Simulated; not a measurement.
# Rb2F5V2, PBEsol +U: a self-consistent calculation at fixed positions

Program: an electronic-structure code (development build), plane waves with its own PAW datasets. The cell is a crystal's, with a point defect. It was generated, and needn't be a real material.

## Input

Lengths are in Å, energies in eV and positions fractional. Keys for the starting density, mixing and convergence are left out.

```yaml
crystal:
  lattice:
    - [4.184709, 0.031699, -4.045405]
    - [0.000559, 4.220171, -0.03114]
    - [4.188869, -0.030581, 4.049565]
  atoms:
    - { symbol: Rb, position: [0.019007, 0.922412, 0.967109] }
    - { symbol: Rb, position: [0.489646, 0.033524, 0.465963] }
    - { symbol: F, position: [0.246046, 0.59114, 0.256154] }
    - { symbol: F, position: [0.746197, 0.446973, 0.722624] }
    - { symbol: F, position: [0.276756, 0.474837, 0.749421] }
    - { symbol: F, position: [0.789756, 0.445915, 0.21991] }
    - { symbol: F, position: [0.508136, 0.007165, 0.005821] }
    - { symbol: V, position: [0.941403, 0.504176, 0.521361], spin: 2.0 }
    - { symbol: V, position: [0.520204, 0.499665, 0.030567], spin: -2.0 }
kpoints:
  mp_grid: { grid: [3, 4, 3], shift: [0.0, 0.5, 0.0] }
magnetization:
  spin_polarized: true
scf:
  occupations: { method: gaussian, width: 0.0267 }
  lower_state_search: "off"
hamiltonian:
  pseudopotentials: { kind: paw }
  xc: pbesol
  hubbard:
    projectors: all-electron-ortho-atomic
    sites: [{ species: V, l: d, u_eff: 2.62 }]
basis:
  ecutwfc: 420
```

## Result

- Free energy: -16208.7028 eV per cell, -1800.9670 eV per atom (its zero depends on the PAW datasets)
- Energy extrapolated to zero smearing: -16208.7028 eV per cell
- Valence electrons: 79
- k-points at the start of the run: 18
- Spin: collinear
- Total spin moment of the cell: about 1.0 μB

Electrons near each atom are the smooth valence density's integral over a sphere (radii in Å: Rb 1.40, F 0.96, V 1.40). The spheres may overlap, only waves up to 11 Å⁻¹ are summed, and the values aren't ionic charges. The spin moments are the program's own, from other spheres that don't overlap.

| Atom | Electrons | Spin moment, μB |
|---|---|---|
| Rb 1 | 7.51 | 0.02 |
| Rb 2 | 7.51 | 0.02 |
| F 3 | 6.71 | 0.00 |
| F 4 | 6.91 | 0.04 |
| F 5 | 6.68 | 0.01 |
| F 6 | 6.76 | 0.00 |
| F 7 | 6.72 | -0.01 |
| V 8 | 13.18 | 1.84 |
| V 9 | 12.25 | -2.11 |

Long-wave Fourier components of the smooth valence density, as its integral over the cell times exp(-iG·r), in electrons:

| h k l | d, Å | Re | Im |
|---|---|---|---|
| 0 0 1 | 5.823 | 6.21 | -0.90 |
| 1 0 0 | 5.817 | -6.68 | 4.30 |
| 0 1 0 | 4.220 | -26.2 | -0.20 |
| 1 0 1 | 4.187 | -14.2 | 0.89 |
| 1 0 -1 | 4.047 | -13.3 | -4.84 |
| 0 1 -1 | 3.434 | 2.33 | 3.24 |
| 1 1 0 | 3.434 | 0.00 | -1.50 |
| 0 1 1 | 3.400 | 8.97 | 1.80 |
| 1 -1 0 | 3.398 | -12.3 | -8.67 |
| 1 1 1 | 2.973 | 16.7 | 0.62 |
| 1 -1 1 | 2.972 | 17.7 | 6.18 |
| 1 1 -1 | 2.943 | 18.8 | 4.95 |
| 0 0 2 | 2.911 | 7.46 | -5.89 |
| 2 0 0 | 2.908 | 6.61 | 6.43 |

This state isn't known to be the ground state.
